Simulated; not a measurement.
# Y, HSE06: a self-consistent calculation at fixed positions

Program: an electronic-structure code (development build), plane waves with its own PAW datasets. The cell is a known structure type with other elements put in, then strained and with its atoms displaced. It was generated, and needn't be a real material.

## Input

Lengths are in Å, energies in eV and positions fractional. Keys for the starting density, mixing and convergence are left out.

```yaml
crystal:
  lattice:
    - [-2.617808, 2.563583, 2.789164]
    - [2.532694, -2.604966, 2.745433]
    - [2.566763, 2.553921, -2.830547]
  atoms:
    - { symbol: "Y", position: [0.982645, 0.979982, 0.045981] }
kpoints:
  mp_grid: { grid: [3, 3, 3], shift: [0, 0, 0] }
magnetization:
  spin_polarized: false
scf:
  occupations: { method: gaussian, width: 0.047 }
hamiltonian:
  pseudopotentials: { kind: paw }
  xc: hse06
basis:
  ecutwfc: 420
```

## Result

The hybrid ran on the mesh above. Its free energy and density were then corrected to a 5×5×5 mesh, by adding the change that a PBE run showed between the two meshes.

- Free energy: -3849.2266 eV per cell, -3849.2266 eV per atom (its zero depends on the PAW datasets)
- Valence electrons: 11
- k-points at the start of the run: 14
- Spin: not polarised

Electrons near each atom are the smooth valence density's integral over a sphere (radii in Å: Y 1.40). The spheres may overlap, only waves up to 11 Å⁻¹ are summed, and the values aren't ionic charges.

| Atom | Electrons |
|---|---|
| Y 1 | 8.45 |

Long-wave Fourier components of the smooth valence density, as its integral over the cell times exp(-iG·r), in electrons:

| h k l | d, Å | Re | Im |
|---|---|---|---|
| 1 0 -1 | 3.810 | 5.80 | 2.44 |
| 0 1 -1 | 3.787 | 5.71 | 2.52 |
| 1 0 0 | 3.726 | 6.12 | 0.67 |
| 0 1 0 | 3.689 | 6.06 | 0.77 |
| 1 -1 0 | 3.648 | 6.06 | -0.10 |
| 0 0 1 | 3.575 | 5.72 | -1.70 |
| 1 1 -1 | 2.766 | 4.11 | 2.38 |
| 1 -1 1 | 2.558 | 4.16 | -1.31 |
| 1 -1 -1 | 2.548 | 4.18 | 1.17 |
| 1 1 -2 | 2.224 | 2.44 | 2.58 |
| 2 0 -1 | 2.217 | 3.08 | 1.71 |
| 0 2 -1 | 2.192 | 2.98 | 1.79 |
| 1 1 0 | 2.152 | 3.26 | 0.78 |
| 2 -1 -1 | 2.140 | 3.09 | 1.24 |

This state isn't known to be the ground state.
